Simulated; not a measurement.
# SBeO4, r2SCAN: a self-consistent calculation at fixed positions

Program: an electronic-structure code (development build), plane waves with its own PAW datasets. The cell is strained, with displaced atoms. It was generated, and needn't be a real material.

## Input

Lengths are in Å, energies in eV and positions fractional. Keys for the starting density, mixing and convergence are left out.

```yaml
crystal:
  lattice:
    - [0.114472, 4.61882, -0.003066]
    - [4.494334, 0.114472, 0.040052]
    - [2.273628, 2.369002, -3.440252]
  atoms:
    - { symbol: S, position: [0.026234, 0.998008, 0.963587] }
    - { symbol: Be, position: [0.730009, 0.238804, 0.534555] }
    - { symbol: O, position: [0.399876, 0.989083, 0.778361] }
    - { symbol: O, position: [0.969564, 0.115721, 0.268788] }
    - { symbol: O, position: [0.875393, 0.261218, 0.734415] }
    - { symbol: O, position: [0.729082, 0.602023, 0.297478] }
kpoints:
  mp_grid: { grid: [5, 5, 5], shift: [0.0, 0.0, 0.0] }
magnetization:
  spin_polarized: false
scf:
  occupations: { method: methfessel_paxton, width: 0.2736 }
  lower_state_search: "off"
hamiltonian:
  pseudopotentials: { kind: paw }
  xc: r2scan
basis:
  ecutwfc: 500
```

## Result

- Free energy: -3271.3055 eV per cell, -545.2176 eV per atom (its zero depends on the PAW datasets)
- Energy extrapolated to zero smearing: -3271.3055 eV per cell
- Valence electrons: 32
- k-points at the start of the run: 63
- Spin: not polarised

Electrons near each atom are the smooth valence density's integral over a sphere (radii in Å: S 1.32, Be 1.31, O 0.95). The spheres may overlap, only waves up to 11 Å⁻¹ are summed, and the values aren't ionic charges.

| Atom | Electrons |
|---|---|
| S 1 | 7.90 |
| Be 2 | 7.13 |
| O 3 | 6.03 |
| O 4 | 5.85 |
| O 5 | 5.90 |
| O 6 | 5.82 |

Long-wave Fourier components of the smooth valence density, as the integral over the cell of the density times exp(-iG·r), in electrons:

| h k l | d, Å | Re | Im |
|---|---|---|---|
| 1 0 1 | 3.842 | 6.63 | -7.85 |
| 1 0 0 | 3.835 | 6.74 | 6.89 |
| 0 1 0 | 3.797 | 7.43 | -5.75 |
| 0 1 1 | 3.736 | 8.74 | 6.09 |
| 0 0 1 | 3.458 | 0.36 | 0.70 |
| 1 1 1 | 3.302 | 1.29 | -0.85 |
| 1 -1 0 | 3.140 | 0.41 | 0.55 |
| 1 1 0 | 2.402 | 2.51 | -10.7 |
| 1 1 2 | 2.374 | 2.65 | 8.19 |
| 1 -1 1 | 2.341 | 0.11 | -10.6 |
| 1 -1 -1 | 2.309 | 0.15 | 9.75 |
| 2 0 1 | 2.307 | -4.33 | 1.39 |
| 0 2 1 | 2.245 | -5.59 | 0.31 |
| 0 1 -1 | 2.066 | -0.88 | -3.11 |

This state isn't known to be the ground state.
